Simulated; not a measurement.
# Zn8Tb4, PBE: a self-consistent calculation at fixed positions

Program: an electronic-structure code (development build), plane waves with its own PAW datasets. The cell matches entry 1527285 of the Crystallography Open Database, at 0.979 times its volume per atom.

## Input

Lengths are in Å, energies in eV and positions fractional. Keys for the starting density, mixing and convergence are left out.

```yaml
crystal:
  lattice:
    - [-2.22488462, 3.53618127, 3.76159918]
    - [4.44976925, -7.07236255, 7.52319835]
    - [2.22488462, 3.53618127, -3.76159918]
  atoms:
    - { symbol: Zn, position: [0.197, 0.077, 0.043] }
    - { symbol: Zn, position: [0.197, 0.577, 0.043] }
    - { symbol: Zn, position: [0.611, 0.077, 0.457] }
    - { symbol: Zn, position: [0.611, 0.577, 0.457] }
    - { symbol: Zn, position: [0.803, 0.423, 0.957] }
    - { symbol: Zn, position: [0.803, 0.923, 0.957] }
    - { symbol: Zn, position: [0.389, 0.423, 0.543] }
    - { symbol: Zn, position: [0.389, 0.923, 0.543] }
    - { symbol: Tb, position: [0.791, 0.2705, 0.25], spin: -3.08 }
    - { symbol: Tb, position: [0.791, 0.7705, 0.25], spin: -3.08 }
    - { symbol: Tb, position: [0.209, 0.2295, 0.75], spin: -3.08 }
    - { symbol: Tb, position: [0.209, 0.7295, 0.75], spin: -3.08 }
kpoints:
  mp_grid: { grid: [4, 3, 5], shift: [0.0, 0.0, 0.0] }
magnetization:
  spin_polarized: true
scf:
  occupations: { method: fermi_dirac }
  lower_state_search: "off"
hamiltonian:
  pseudopotentials: { kind: paw }
  xc: pbe
basis:
  ecutwfc: 420
```

## Result

- Free energy: -66331.5937 eV per cell, -5527.6328 eV per atom (its zero depends on the PAW datasets)
- Valence electrons: 172
- Spin: collinear
- Total spin moment of the cell: about -24.4 μB

Electrons near each atom are the smooth valence density's integral over a sphere (radii in Å: Zn 1.40, Tb 1.40). The spheres may overlap, only waves up to 11 Å⁻¹ are summed, and the values aren't ionic charges. The spin moments are the program's own, from other spheres that don't overlap.

| Atom | Electrons | Spin moment, μB |
|---|---|---|
| Zn 1 | 11.40 | -0.01 |
| Zn 2 | 11.40 | -0.01 |
| Zn 3 | 11.40 | 0.00 |
| Zn 4 | 11.40 | 0.00 |
| Zn 5 | 11.40 | -0.01 |
| Zn 6 | 11.40 | -0.01 |
| Zn 7 | 11.40 | 0.00 |
| Zn 8 | 11.40 | 0.00 |
| Tb 9 | 16.81 | -5.89 |
| Tb 10 | 16.81 | -5.89 |
| Tb 11 | 16.81 | -5.89 |
| Tb 12 | 16.81 | -5.89 |

Long-wave Fourier components of the smooth valence density, as its integral over the cell times exp(-iG·r), in electrons:

| h k l | d, Å | Re | Im |
|---|---|---|---|
| 1 0 0 | 5.153 | -2.64 | 0.00 |
| 0 2 -1 | 5.153 | 2.64 | 0.00 |
| 1 0 -1 | 3.830 | -9.17 | 0.00 |
| 0 2 0 | 3.830 | -9.17 | 0.00 |
| 1 2 -1 | 3.762 | 19.9 | 0.00 |
| 1 -2 1 | 3.536 | 11.6 | 0.00 |
| 2 0 -1 | 2.662 | -36.1 | 0.00 |
| 1 2 -2 | 2.662 | 36.1 | 0.00 |
| 0 4 -1 | 2.662 | 36.1 | 0.00 |
| 1 2 0 | 2.662 | -36.1 | 0.00 |
| 2 -2 0 | 2.598 | 69.4 | 0.00 |
| 0 2 -2 | 2.598 | 69.4 | 0.00 |
| 1 0 1 | 2.598 | 69.4 | 0.00 |
| 1 -4 1 | 2.598 | 69.4 | 0.00 |

This state isn't known to be the ground state. An open f shell has many self-consistent states, and a run often ends in a higher one.
